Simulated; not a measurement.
# Os2LuSi2, r2SCAN: a self-consistent calculation at fixed positions

Program: an electronic-structure code (development build), plane waves with its own PAW datasets. The cell is strained, with displaced atoms. It was generated, and needn't be a real material.

## Input

Lengths are in Å, energies in eV and positions fractional. Keys for the starting density, mixing and convergence are left out.

```yaml
crystal:
  lattice:
    - [0.008157, 4.126859, -0.027646]
    - [4.157711, 0.008157, 0.005942]
    - [2.07603, 2.099631, -4.795376]
  atoms:
    - { symbol: Os, position: [0.7295, 0.20316, 0.524065] }
    - { symbol: Os, position: [0.269974, 0.756795, 0.512388] }
    - { symbol: Lu, position: [0.949394, 0.981192, 0.036358] }
    - { symbol: Si, position: [0.306619, 0.297623, 0.310166] }
    - { symbol: Si, position: [0.585129, 0.631472, 0.760411] }
kpoints:
  mp_grid: { grid: [5, 5, 4], shift: [0.5, 0.5, 0.0] }
magnetization:
  spin_polarized: false
scf:
  occupations: { method: fermi_dirac, width: 0.1327 }
  lower_state_search: "off"
hamiltonian:
  pseudopotentials: { kind: paw }
  xc: r2scan
basis:
  ecutwfc: 500
```

## Result

- Free energy: -38819.0011 eV per cell, -7763.8002 eV per atom (its zero depends on the PAW datasets)
- Energy extrapolated to zero smearing: -38818.9410 eV per cell
- Valence electrons: 65
- k-points at the start of the run: 51
- Spin: not polarised

Electrons near each atom are the smooth valence density's integral over a sphere (radii in Å: Os 1.40, Lu 1.40, Si 1.40). The spheres may overlap, only waves up to 11 Å⁻¹ are summed, and the values aren't ionic charges.

| Atom | Electrons |
|---|---|
| Os 1 | 15.42 |
| Os 2 | 15.48 |
| Lu 3 | 22.81 |
| Si 4 | 4.69 |
| Si 5 | 4.35 |

Long-wave Fourier components of the smooth valence density, as its integral over the cell times exp(-iG·r), in electrons:

| h k l | d, Å | Re | Im |
|---|---|---|---|
| 0 0 1 | 4.784 | -5.59 | -1.71 |
| 0 1 0 | 3.817 | 21.3 | 2.35 |
| 0 1 1 | 3.809 | 13.4 | -2.19 |
| 1 0 1 | 3.808 | 18.9 | 1.23 |
| 1 0 0 | 3.771 | 13.2 | 5.26 |
| 1 1 1 | 2.935 | 1.13 | 4.07 |
| 1 -1 0 | 2.923 | 0.82 | 5.90 |
| 1 0 2 | 2.540 | 15.5 | -2.04 |
| 0 1 -1 | 2.534 | 12.5 | 4.98 |
| 0 1 2 | 2.527 | 16.8 | -5.42 |
| 1 1 2 | 2.510 | 29.6 | -1.83 |
| 1 0 -1 | 2.507 | 16.3 | 8.74 |
| 1 -1 1 | 2.507 | 29.1 | -3.91 |
| 1 1 0 | 2.493 | 27.3 | 7.88 |

This state isn't known to be the ground state.
